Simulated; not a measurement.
# BaIn2B2, r2SCAN with spin-orbit coupling: a self-consistent calculation at fixed positions

Program: an electronic-structure code (development build), plane waves with its own PAW datasets. The cell is a known structure type with other elements put in, then strained and with its atoms displaced. It was generated, and needn't be a real material.

## Input

Lengths are in Å, energies in eV and positions fractional. Keys for the starting density, mixing and convergence are left out.

```yaml
crystal:
  lattice:
    - [0.005803, 4.770245, 0.006358]
    - [4.758771, 0.005803, -0.001161]
    - [2.383672, 2.380442, -5.682291]
  atoms:
    - { symbol: Ba, position: [0.00607, 0.993018, 0.990815] }
    - { symbol: In, position: [0.701339, 0.239354, 0.513073] }
    - { symbol: In, position: [0.282526, 0.746913, 0.474734] }
    - { symbol: B, position: [0.365687, 0.360713, 0.259282] }
    - { symbol: B, position: [0.631506, 0.650542, 0.75295] }
kpoints:
  mp_grid: { grid: [4, 4, 3], shift: [0.5, 0.5, 0.5] }
magnetization:
  noncollinear: true
  spin_orbit: true
scf:
  occupations: { method: fermi_dirac }
hamiltonian:
  pseudopotentials: { kind: paw_fr }
  xc: r2scan
basis:
  ecutwfc: 500
```

## Result

- Free energy: -17465.1242 eV per cell, -3493.0248 eV per atom (its zero depends on the PAW datasets)
- Energy extrapolated to zero smearing: -17465.0944 eV per cell
- Valence electrons: 42
- k-points at the start of the run: 24
- Spin: spinor wavefunctions, with every site's spin moment under 0.01 μB

Electrons near each atom are the smooth valence density's integral over a sphere (radii in Å: Ba 1.40, In 1.40, B 1.15). The spheres may overlap, only waves up to 11 Å⁻¹ are summed, and the values aren't ionic charges.

| Atom | Electrons |
|---|---|
| Ba 1 | 7.32 |
| In 2 | 11.40 |
| In 3 | 11.39 |
| B 4 | 2.16 |
| B 5 | 2.13 |

Long-wave Fourier components of the smooth valence density, as its integral over the cell times exp(-iG·r), in electrons:

| h k l | d, Å | Re | Im |
|---|---|---|---|
| 0 0 1 | 5.685 | -14.7 | -0.40 |
| 1 0 0 | 4.403 | -2.11 | -0.50 |
| 1 0 1 | 4.395 | 5.15 | 0.43 |
| 0 1 1 | 4.391 | 4.20 | 0.97 |
| 0 1 0 | 4.389 | 3.50 | 0.36 |
| 1 1 1 | 3.373 | -9.16 | -2.10 |
| 1 -1 0 | 3.365 | -9.05 | -0.33 |
| 1 0 -1 | 2.971 | 10.8 | -0.17 |
| 0 1 2 | 2.965 | 1.72 | -0.04 |
| 0 1 -1 | 2.964 | 3.26 | -0.07 |
| 1 0 2 | 2.963 | 4.89 | 0.12 |
| 1 1 0 | 2.903 | 16.8 | 1.37 |
| 1 1 2 | 2.899 | 17.9 | 2.81 |
| 1 -1 -1 | 2.898 | 17.0 | -0.83 |

This state isn't known to be the ground state.
